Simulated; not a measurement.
# Br2N2Zr2, a composed functional: a self-consistent calculation at fixed positions

Program: an electronic-structure code (development build), plane waves with its own PAW datasets. The cell is a known structure type with other elements put in, then strained and with its atoms displaced. It was generated, and needn't be a real material.

## Input

Lengths are in Å, energies in eV and positions fractional. Keys for the starting density, mixing and convergence are left out.

```yaml
crystal:
  lattice:
    - [1.863913, 3.260012, -0.026419]
    - [-1.826, 3.238123, -0.070445]
    - [0.100044, -2.309182, 9.837714]
  atoms:
    - { symbol: Br, position: [0.34251, 0.40758, 0.158854] }
    - { symbol: Br, position: [0.611232, 0.589505, 0.822117] }
    - { symbol: "N", position: [0.173399, 0.197327, 0.606636] }
    - { symbol: "N", position: [0.76637, 0.823732, 0.375777] }
    - { symbol: Zr, position: [0.091877, 0.147499, 0.369322] }
    - { symbol: Zr, position: [0.891592, 0.819234, 0.648195] }
kpoints:
  mp_grid: { grid: [6, 6, 2], shift: [0.5, 0.5, 0.0] }
magnetization:
  spin_polarized: false
scf:
  occupations: { method: fermi_dirac }
  lower_state_search: "off"
hamiltonian:
  pseudopotentials: { kind: paw }
  xc:
    exchange: { pbe: { weight: 1.0, kappa: 0.898, mu: 0.2396 } }
    correlation: pbesol
basis:
  ecutwfc: 420
```

## Result

- Free energy: -14796.4883 eV per cell, -2466.0814 eV per atom (its zero depends on the PAW datasets)
- Energy extrapolated to zero smearing: -14796.4880 eV per cell
- Valence electrons: 48
- k-points at the start of the run: 36
- Spin: not polarised

Electrons near each atom are the smooth valence density's integral over a sphere (radii in Å: Br 1.40, N 1.02, Zr 1.40). The spheres may overlap, only waves up to 11 Å⁻¹ are summed, and the values aren't ionic charges.

| Atom | Electrons |
|---|---|
| Br 1 | 6.10 |
| Br 2 | 6.21 |
| N 3 | 4.99 |
| N 4 | 4.91 |
| Zr 5 | 10.14 |
| Zr 6 | 10.21 |

Long-wave Fourier components of the smooth valence density, as its integral over the cell times exp(-iG·r), in electrons:

| h k l | d, Å | Re | Im |
|---|---|---|---|
| 0 0 1 | 9.800 | -15.0 | 0.67 |
| 0 0 2 | 4.900 | -7.24 | -0.28 |
| 0 0 3 | 3.267 | 8.74 | -2.41 |
| 1 1 -1 | 3.239 | 6.34 | 1.79 |
| 1 0 0 | 3.208 | 8.09 | 0.33 |
| 0 1 0 | 3.160 | 3.88 | 0.41 |
| 1 1 0 | 3.152 | -5.80 | -0.69 |
| 1 0 -1 | 3.146 | -4.99 | -0.78 |
| 0 1 -1 | 3.141 | -2.17 | 1.44 |
| 1 1 -2 | 3.004 | -12.5 | -3.13 |
| 1 0 1 | 2.960 | -13.8 | -0.38 |
| 0 1 1 | 2.890 | -13.6 | -0.89 |
| 0 1 -2 | 2.847 | 1.02 | -3.91 |
| 1 0 -2 | 2.820 | 3.83 | -0.59 |

This state isn't known to be the ground state.
